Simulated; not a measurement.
# Ba4N2, a composed functional: a self-consistent calculation at fixed positions

Program: an electronic-structure code (development build), plane waves with its own PAW datasets. The cell is a known structure type with other elements put in, at an estimated volume. It was generated, and needn't be a real material.

## Input

Lengths are in Å, energies in eV and positions fractional. Keys for the starting density, mixing and convergence are left out.

```yaml
crystal:
  lattice:
    - [0.0, 4.957547, 0.0]
    - [4.957547, 0.0, 0.0]
    - [2.478773, 2.478773, -8.388208]
  atoms:
    - { symbol: Ba, position: [0.5, 0.0, 0.0] }
    - { symbol: Ba, position: [0.0, 0.5, 0.0] }
    - { symbol: Ba, position: [0.325, 0.325, 0.35] }
    - { symbol: Ba, position: [0.675, 0.675, 0.65] }
    - { symbol: "N", position: [0.136, 0.136, 0.728] }
    - { symbol: "N", position: [0.864, 0.864, 0.272] }
kpoints:
  mp_grid: { grid: [2, 2, 1], shift: [0, 0, 0] }
magnetization:
  spin_polarized: false
scf:
  occupations: { method: fermi_dirac }
hamiltonian:
  pseudopotentials: { kind: paw }
  xc:
    exchange: pbe
    correlation: pbe
    exx: { coeff: 0.446, omega: 0.157 }
basis:
  ecutwfc: 420
```

## Result

The hybrid ran on the mesh above. Its free energy and density were then corrected to a 4×4×2 mesh, by adding the change that a PBE run showed between the two meshes.

- Free energy: -24596.4497 eV per cell, -4099.4083 eV per atom (its zero depends on the PAW datasets)
- Valence electrons: 50
- k-points at the start of the run: 3
- Spin: not polarised

Electrons near each atom are the smooth valence density's integral over a sphere (radii in Å: Ba 1.40, N 1.02). The spheres may overlap, only waves up to 11 Å⁻¹ are summed, and the values aren't ionic charges.

| Atom | Electrons |
|---|---|
| Ba 1 | 7.40 |
| Ba 2 | 7.40 |
| Ba 3 | 7.30 |
| Ba 4 | 7.30 |
| N 5 | 4.39 |
| N 6 | 4.39 |

Long-wave Fourier components of the smooth valence density, as its integral over the cell times exp(-iG·r), in electrons:

| h k l | d, Å | Re | Im |
|---|---|---|---|
| 0 0 1 | 8.388 | 5.77 | 0.00 |
| 0 1 0 | 4.754 | 0.37 | 0.00 |
| 0 1 1 | 4.754 | 0.37 | 0.00 |
| 1 0 0 | 4.754 | 0.37 | 0.00 |
| 1 0 1 | 4.754 | 0.37 | 0.00 |
| 0 0 2 | 4.194 | -0.93 | 0.00 |
| 0 1 -1 | 3.710 | 1.99 | 0.00 |
| 1 0 -1 | 3.710 | 1.99 | 0.00 |
| 0 1 2 | 3.710 | 2.00 | 0.00 |
| 1 0 2 | 3.710 | 2.00 | 0.00 |
| 1 1 1 | 3.506 | 8.38 | 0.00 |
| 1 -1 0 | 3.506 | 8.38 | 0.00 |
| 1 1 2 | 3.234 | -13.2 | 0.00 |
| 1 1 0 | 3.234 | -13.2 | 0.00 |

This state isn't known to be the ground state.
